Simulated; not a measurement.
# Rh2YSi2, a composed functional: a self-consistent calculation at fixed positions

Program: an electronic-structure code (development build), plane waves with its own PAW datasets. The cell is strained, with displaced atoms. It was generated, and needn't be a real material.

## Input

Lengths are in Å, energies in eV and positions fractional. Keys for the starting density, mixing and convergence are left out.

```yaml
crystal:
  lattice:
    - [-0.022947, 3.995848, -0.052558]
    - [4.008687, -0.022947, 0.032935]
    - [1.952346, 2.051119, -5.086128]
  atoms:
    - { symbol: Rh, position: [0.748624, 0.259091, 0.514607] }
    - { symbol: Rh, position: [0.244928, 0.737756, 0.509165] }
    - { symbol: "Y", position: [0.992092, 0.966974, 0.017094] }
    - { symbol: Si, position: [0.402983, 0.367191, 0.252426] }
    - { symbol: Si, position: [0.619418, 0.627302, 0.74949] }
kpoints:
  mp_grid: { grid: [3, 3, 2], shift: [0, 0, 0] }
magnetization:
  spin_polarized: false
scf:
  occupations: { method: fermi_dirac, width: 0.0126 }
hamiltonian:
  pseudopotentials: { kind: paw }
  xc:
    exchange: pbe
    correlation: pbe
    exx: [{ coeff: 0.378, omega: 0.6 }, { coeff: 0.103 }]
basis:
  ecutwfc: 420
```

## Result

The hybrid ran on the mesh above. Its free energy and density were then corrected to a 5×5×4 mesh, by adding the change that a PBE run showed between the two meshes.

- Free energy: -17943.0642 eV per cell, -3588.6128 eV per atom (its zero depends on the PAW datasets)
- Valence electrons: 53
- k-points at the start of the run: 10
- Spin: not polarised

Electrons near each atom are the smooth valence density's integral over a sphere (radii in Å: Rh 1.40, Y 1.40, Si 1.40). The spheres may overlap, only waves up to 11 Å⁻¹ are summed, and the values aren't ionic charges.

| Atom | Electrons |
|---|---|
| Rh 1 | 16.71 |
| Rh 2 | 16.70 |
| Y 3 | 8.82 |
| Si 4 | 3.85 |
| Si 5 | 4.01 |

Long-wave Fourier components of the smooth valence density, as its integral over the cell times exp(-iG·r), in electrons:

| h k l | d, Å | Re | Im |
|---|---|---|---|
| 0 0 1 | 5.074 | -20.6 | 1.28 |
| 1 0 1 | 3.750 | 3.62 | -0.16 |
| 0 1 0 | 3.748 | 2.28 | 1.31 |
| 0 1 1 | 3.708 | 6.04 | 0.50 |
| 1 0 0 | 3.685 | 4.05 | 0.52 |
| 1 -1 0 | 2.845 | -13.9 | -1.16 |
| 1 1 1 | 2.814 | -13.8 | 1.51 |
| 1 0 2 | 2.615 | 6.21 | -0.92 |
| 0 1 -1 | 2.606 | 6.02 | 1.46 |
| 0 1 2 | 2.565 | 3.24 | 0.24 |
| 1 0 -1 | 2.550 | 4.99 | 0.62 |
| 0 0 2 | 2.537 | 20.8 | -3.59 |
| 1 -1 1 | 2.514 | 21.8 | -2.21 |
| 1 1 2 | 2.468 | 21.3 | -1.91 |

This state isn't known to be the ground state.
